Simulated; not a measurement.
# Cr, PBE: a self-consistent calculation at fixed positions

Program: an electronic-structure code (development build), plane waves with its own PAW datasets. The cell is a known structure type with other elements put in, then strained and with its atoms displaced. It was generated, and needn't be a real material.

## Input

Lengths are in Å, energies in eV and positions fractional. Keys for the starting density, mixing and convergence are left out.

```yaml
crystal:
  lattice:
    - [-0.005527, 1.878181, 1.872911]
    - [1.879834, -0.006469, 1.873854]
    - [1.867645, 1.866934, 0.005719]
  atoms:
    - { symbol: Cr, position: [0.009231, 0.992435, 0.999496] }
kpoints:
  mp_grid: { grid: [8, 8, 8], shift: [0.0, 0.0, 0.5] }
magnetization:
  spin_polarized: false
scf:
  occupations: { method: gaussian, width: 0.1447 }
  lower_state_search: "off"
hamiltonian:
  pseudopotentials: { kind: paw }
  xc: pbe
basis:
  ecutwfc: 420
```

## Result

- Free energy: -3377.2670 eV per cell, -3377.2670 eV per atom (its zero depends on the PAW datasets)
- Energy extrapolated to zero smearing: -3377.2566 eV per cell
- Valence electrons: 14
- k-points at the start of the run: 256
- Spin: not polarised

Electrons near each atom are the smooth valence density's integral over a sphere (radii in Å: Cr 1.40). The spheres may overlap, only waves up to 11 Å⁻¹ are summed, and the values aren't ionic charges.

| Atom | Electrons |
|---|---|
| Cr 1 | 13.59 |

Long-wave Fourier components of the smooth valence density, as its integral over the cell times exp(-iG·r), in electrons:

| h k l | d, Å | Re | Im |
|---|---|---|---|
| 0 1 0 | 2.172 | 7.12 | 0.34 |
| 1 0 0 | 2.170 | 7.11 | -0.41 |
| 1 1 1 | 2.162 | 7.09 | -0.05 |
| 0 0 1 | 2.153 | 7.07 | 0.02 |
| 0 1 1 | 1.876 | 6.05 | 0.31 |
| 1 0 1 | 1.876 | 6.05 | -0.33 |
| 1 1 0 | 1.871 | 6.04 | -0.06 |
| 1 -1 0 | 1.333 | 3.59 | -0.38 |
| 1 2 1 | 1.327 | 3.58 | 0.14 |
| 2 1 1 | 1.326 | 3.57 | -0.23 |
| 0 1 -1 | 1.323 | 3.56 | 0.16 |
| 1 0 -1 | 1.322 | 3.56 | -0.22 |
| 1 1 2 | 1.320 | 3.55 | -0.01 |
| 0 2 1 | 1.135 | 2.39 | 0.24 |

This state isn't known to be the ground state.
